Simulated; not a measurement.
# Cu4Yb4As8, PBE: a self-consistent calculation at fixed positions

Program: an electronic-structure code (development build), plane waves with its own PAW datasets. The cell is strained, with displaced atoms. It was generated, and needn't be a real material.

## Input

Lengths are in Å, energies in eV and positions fractional. Keys for the starting density, mixing and convergence are left out.

```yaml
crystal:
  lattice:
    - [7.67749, -0.013911, -0.069095]
    - [-0.006956, 3.889769, -0.030915]
    - [3.751135, -0.085353, 9.94792]
  atoms:
    - { symbol: Cu, position: [0.128991, 0.255758, 0.495892] }
    - { symbol: Cu, position: [0.624615, 0.260946, 0.502757] }
    - { symbol: Cu, position: [0.381923, 0.736353, 0.503349] }
    - { symbol: Cu, position: [0.873026, 0.734811, 0.498075] }
    - { symbol: Yb, position: [0.008777, 0.238608, 0.240872] }
    - { symbol: Yb, position: [0.505596, 0.2662, 0.236902] }
    - { symbol: Yb, position: [0.484805, 0.734723, 0.757722] }
    - { symbol: Yb, position: [0.999795, 0.768949, 0.762525] }
    - { symbol: As, position: [0.367488, 0.243003, 0.002336] }
    - { symbol: As, position: [0.872864, 0.241125, 0.994648] }
    - { symbol: As, position: [0.120023, 0.753336, 0.997408] }
    - { symbol: As, position: [0.627078, 0.74729, 0.005392] }
    - { symbol: As, position: [0.204507, 0.758674, 0.336816] }
    - { symbol: As, position: [0.707412, 0.757069, 0.331261] }
    - { symbol: As, position: [0.293358, 0.243313, 0.672965] }
    - { symbol: As, position: [0.788886, 0.247456, 0.672425] }
kpoints:
  mp_grid: { grid: [3, 5, 2], shift: [0.0, 0.5, 0.5] }
magnetization:
  spin_polarized: false
scf:
  occupations: { method: fermi_dirac }
  lower_state_search: "off"
hamiltonian:
  pseudopotentials: { kind: paw }
  xc: pbe
basis:
  ecutwfc: 420
```

## Result

- Free energy: -120540.1143 eV per cell, -7533.7571 eV per atom (its zero depends on the PAW datasets)
- Energy extrapolated to zero smearing: -120539.8274 eV per cell
- Valence electrons: 292
- k-points at the start of the run: 15
- Spin: not polarised

Electrons near each atom are the smooth valence density's integral over a sphere (radii in Å: Cu 1.40, Yb 1.40, As 1.40). The spheres may overlap, only waves up to 11 Å⁻¹ are summed, and the values aren't ionic charges.

| Atom | Electrons |
|---|---|
| Cu 1 | 18.59 |
| Cu 2 | 18.63 |
| Cu 3 | 18.61 |
| Cu 4 | 18.60 |
| Yb 5 | 22.09 |
| Yb 6 | 22.09 |
| Yb 7 | 22.13 |
| Yb 8 | 22.10 |
| As 9 | 13.98 |
| As 10 | 14.04 |
| As 11 | 14.02 |
| As 12 | 14.00 |
| As 13 | 14.30 |
| As 14 | 14.27 |
| As 15 | 14.32 |
| As 16 | 14.21 |

Long-wave Fourier components of the smooth valence density, as its integral over the cell times exp(-iG·r), in electrons:

| h k l | d, Å | Re | Im |
|---|---|---|---|
| 0 0 1 | 9.980 | -38.2 | 0.65 |
| 1 0 0 | 7.208 | -0.35 | -1.86 |
| 1 0 1 | 7.123 | 3.59 | -0.57 |
| 1 0 -1 | 5.073 | 0.15 | 0.35 |
| 0 0 2 | 4.990 | 11.1 | 0.64 |
| 1 0 2 | 4.984 | 0.91 | 8.46 |
| 0 1 0 | 3.889 | -1.70 | -0.15 |
| 2 0 1 | 3.838 | -5.26 | -0.10 |
| 0 1 -1 | 3.643 | 37.4 | -1.53 |
| 0 1 1 | 3.605 | -27.6 | -0.36 |
| 2 0 0 | 3.604 | 32.5 | -0.56 |
| 1 0 -2 | 3.568 | -0.91 | -3.93 |
| 2 0 2 | 3.561 | -32.8 | -1.75 |
| 1 0 3 | 3.516 | -1.78 | 0.06 |

This state isn't known to be the ground state.
